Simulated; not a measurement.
# Al2S8P2, a composed functional: a self-consistent calculation at fixed positions

Program: an electronic-structure code (development build), plane waves with its own PAW datasets. The cell matches entry 1528186 of the Crystallography Open Database, at 1.037 times its volume per atom.

## Input

Lengths are in Å, energies in eV and positions fractional. Keys for the starting density, mixing and convergence are left out.

```yaml
crystal:
  lattice:
    - [5.678626, 0.0, 0.0]
    - [0.0, 5.73936, 0.0]
    - [0.0, 0.0, 9.160707]
  atoms:
    - { symbol: Al, position: [0.5, 0.0, 0.5] }
    - { symbol: S, position: [0.2, 0.26, 0.125] }
    - { symbol: S, position: [0.8, 0.74, 0.125] }
    - { symbol: S, position: [0.2, 0.74, 0.875] }
    - { symbol: S, position: [0.8, 0.26, 0.875] }
    - { symbol: Al, position: [0.0, 0.0, 0.0] }
    - { symbol: S, position: [0.74, 0.8, 0.63] }
    - { symbol: S, position: [0.26, 0.2, 0.63] }
    - { symbol: S, position: [0.74, 0.2, 0.37] }
    - { symbol: S, position: [0.26, 0.8, 0.37] }
    - { symbol: P, position: [0.0, 0.5, 0.0] }
    - { symbol: P, position: [0.0, 0.0, 0.5] }
kpoints:
  mp_grid: { grid: [3, 3, 2], shift: [0.0, 0.5, 0.0] }
magnetization:
  spin_polarized: false
scf:
  occupations: { method: fermi_dirac, width: 0.0498 }
  lower_state_search: "off"
hamiltonian:
  pseudopotentials: { kind: paw }
  xc:
    exchange: { pbe: { weight: 1.0, kappa: 1.253, mu: 0.1588 } }
    correlation: lyp
basis:
  ecutwfc: 420
```

## Result

- Free energy: -9698.4807 eV per cell, -808.2067 eV per atom (its zero depends on the PAW datasets)
- Energy extrapolated to zero smearing: -9698.4807 eV per cell
- Valence electrons: 64
- k-points at the start of the run: 8
- Spin: not polarised

Electrons near each atom are the smooth valence density's integral over a sphere (radii in Å: Al 1.40, S 1.32, P 1.39). The spheres may overlap, only waves up to 11 Å⁻¹ are summed, and the values aren't ionic charges.

| Atom | Electrons |
|---|---|
| Al 1 | 3.13 |
| S 2 | 5.45 |
| S 3 | 5.45 |
| S 4 | 5.45 |
| S 5 | 5.45 |
| Al 6 | 2.82 |
| S 7 | 5.38 |
| S 8 | 5.38 |
| S 9 | 5.38 |
| S 10 | 5.38 |
| P 11 | 5.21 |
| P 12 | 4.78 |

Long-wave Fourier components of the smooth valence density, as its integral over the cell times exp(-iG·r), in electrons:

| h k l | d, Å | Re | Im |
|---|---|---|---|
| 0 0 1 | 9.161 | 0.52 | 0.00 |
| 0 1 0 | 5.739 | 8.30 | 0.00 |
| 1 0 0 | 5.679 | 11.9 | 0.00 |
| 0 1 1 | 4.864 | -10.8 | 0.00 |
| 0 1 -1 | 4.864 | -10.8 | 0.00 |
| 1 0 1 | 4.827 | 7.56 | 0.00 |
| 1 0 -1 | 4.827 | 7.56 | 0.00 |
| 0 0 2 | 4.580 | 8.05 | 0.00 |
| 1 1 0 | 4.037 | -0.67 | 0.00 |
| 1 -1 0 | 4.037 | -0.67 | 0.00 |
| 1 1 1 | 3.694 | -2.66 | -0.26 |
| 1 1 -1 | 3.694 | -2.66 | 0.26 |
| 1 -1 1 | 3.694 | -2.66 | 0.26 |
| 1 -1 -1 | 3.694 | -2.66 | -0.26 |

This state isn't known to be the ground state.
